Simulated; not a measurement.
# Y3Ga3Mg3, a composed functional: a self-consistent calculation at fixed positions

Program: an electronic-structure code (development build), plane waves with its own PAW datasets. The cell is a slab in vacuum. It was generated, and needn't be a real material.

## Input

Lengths are in Å, energies in eV and positions fractional. Keys for the starting density, mixing and convergence are left out.

```yaml
crystal:
  lattice:
    - [7.184082, 0.0, 0.0]
    - [-0.008589, 4.43854, 0.0]
    - [0.0, 0.0, 16.431304]
  atoms:
    - { symbol: "Y", position: [0.56941, 0.467069, 0.108083] }
    - { symbol: "Y", position: [0.076659, 0.526525, 0.057489] }
    - { symbol: "Y", position: [0.922169, 0.505731, 0.283166] }
    - { symbol: Ga, position: [0.372857, 0.997486, 0.017294] }
    - { symbol: Ga, position: [0.894354, 0.02838, 0.157216] }
    - { symbol: Ga, position: [0.396565, 0.531638, 0.280391] }
    - { symbol: Mg, position: [0.266124, 0.993362, 0.345233] }
    - { symbol: Mg, position: [0.23534, 0.997757, 0.179035] }
    - { symbol: Mg, position: [0.631431, 0.018684, 0.269764] }
kpoints:
  mp_grid: { grid: [3, 4, 1], shift: [0.5, 0.5, 0.0] }
magnetization:
  spin_polarized: false
scf:
  occupations: { method: methfessel_paxton, width: 0.0697 }
  lower_state_search: "off"
hamiltonian:
  pseudopotentials: { kind: paw }
  xc: { exchange: rpw86, correlation: vwn5 }
basis:
  ecutwfc: 420
```

## Result

- Free energy: -29177.1359 eV per cell, -3241.9040 eV per atom (its zero depends on the PAW datasets)
- Energy extrapolated to zero smearing: -29177.1342 eV per cell
- Valence electrons: 102
- k-points at the start of the run: 6
- Spin: not polarised

Electrons near each atom are the smooth valence density's integral over a sphere (radii in Å: Y 1.40, Ga 1.40, Mg 1.40). The spheres may overlap, only waves up to 11 Å⁻¹ are summed, and the values aren't ionic charges.

| Atom | Electrons |
|---|---|
| Y 1 | 8.82 |
| Y 2 | 8.84 |
| Y 3 | 8.83 |
| Ga 4 | 11.93 |
| Ga 5 | 12.21 |
| Ga 6 | 12.11 |
| Mg 7 | 9.00 |
| Mg 8 | 9.12 |
| Mg 9 | 9.08 |

Long-wave Fourier components of the smooth valence density, as its integral over the cell times exp(-iG·r), in electrons:

| h k l | d, Å | Re | Im |
|---|---|---|---|
| 0 0 1 | 16.431 | 30.9 | -72.3 |
| 0 0 2 | 8.216 | -22.4 | -17.7 |
| 1 0 0 | 7.184 | -6.96 | -16.1 |
| 1 0 1 | 6.582 | -6.04 | -1.75 |
| 1 0 -1 | 6.582 | 5.49 | -7.55 |
| 0 0 3 | 5.477 | 13.8 | 4.15 |
| 1 0 2 | 5.408 | 6.06 | -15.3 |
| 1 0 -2 | 5.408 | -6.67 | -0.13 |
| 0 1 0 | 4.439 | 13.8 | -0.18 |
| 1 0 3 | 4.356 | -18.5 | -22.1 |
| 1 0 -3 | 4.356 | -9.66 | -10.6 |
| 0 1 1 | 4.285 | 5.56 | -9.20 |
| 0 1 -1 | 4.285 | 6.19 | 6.38 |
| 0 0 4 | 4.108 | 8.51 | -20.8 |

This state isn't known to be the ground state.
